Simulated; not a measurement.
# Rh2SnMn, a composed functional: a self-consistent calculation at fixed positions

Program: an electronic-structure code (development build), plane waves with its own PAW datasets. The cell is a slab in vacuum. It was generated, and needn't be a real material.

## Input

Lengths are in Å, energies in eV and positions fractional. Keys for the starting density, mixing and convergence are left out.

```yaml
crystal:
  lattice:
    - [4.321328, 0.0, 0.0]
    - [2.165375, -3.815391, 0.0]
    - [0.0, 0.0, 19.94022893]
  atoms:
    - { symbol: Rh, position: [0.489187, 0.620535, 0.57372606] }
    - { symbol: Rh, position: [0.823443, 0.96285, 0.47318216] }
    - { symbol: Sn, position: [0.520585, 0.538131, 0.42627394] }
    - { symbol: Mn, position: [0.27724, 0.130695, 0.5185957] }
kpoints:
  mp_grid: { grid: [5, 5, 1], shift: [0.0, 0.5, 0.0] }
magnetization:
  spin_polarized: false
scf:
  occupations: { method: fermi_dirac }
  lower_state_search: "off"
hamiltonian:
  pseudopotentials: { kind: paw }
  xc: { exchange: { pbe: 0.18, rpbe: 0.82 }, correlation: vwn5 }
efield:
  axis: 3
  dipole_correction: true
basis:
  ecutwfc: 420
```

## Result

- Free energy: -22935.4046 eV per cell, -5733.8511 eV per atom (its zero depends on the PAW datasets)
- Energy extrapolated to zero smearing: -22935.2649 eV per cell
- Valence electrons: 63
- k-points at the start of the run: 13
- Spin: not polarised

Electrons near each atom are the smooth valence density's integral over a sphere (radii in Å: Rh 1.40, Sn 1.40, Mn 1.40). The spheres may overlap, only waves up to 11 Å⁻¹ are summed, and the values aren't ionic charges.

| Atom | Electrons |
|---|---|
| Rh 1 | 16.01 |
| Rh 2 | 16.40 |
| Sn 3 | 12.32 |
| Mn 4 | 14.63 |

Long-wave Fourier components of the smooth valence density, as its integral over the cell times exp(-iG·r), in electrons:

| h k l | d, Å | Re | Im |
|---|---|---|---|
| 0 0 1 | 19.940 | -58.7 | 0.26 |
| 0 0 2 | 9.970 | 47.0 | -0.41 |
| 0 0 3 | 6.647 | -31.4 | 0.31 |
| 0 0 4 | 4.985 | 15.6 | 0.10 |
| 0 0 5 | 3.988 | -3.10 | -0.81 |
| 0 1 0 | 3.815 | 1.91 | 5.37 |
| 1 1 0 | 3.762 | 11.7 | -5.56 |
| 1 0 0 | 3.758 | -18.4 | 0.13 |
| 0 1 1 | 3.747 | -4.95 | -5.18 |
| 0 1 -1 | 3.747 | -2.22 | -3.14 |
| 1 1 1 | 3.697 | -4.88 | 3.14 |
| 1 1 -1 | 3.697 | -14.4 | 5.80 |
| 1 0 1 | 3.693 | 20.2 | -2.42 |
| 1 0 -1 | 3.693 | 11.9 | 2.44 |

This state isn't known to be the ground state.
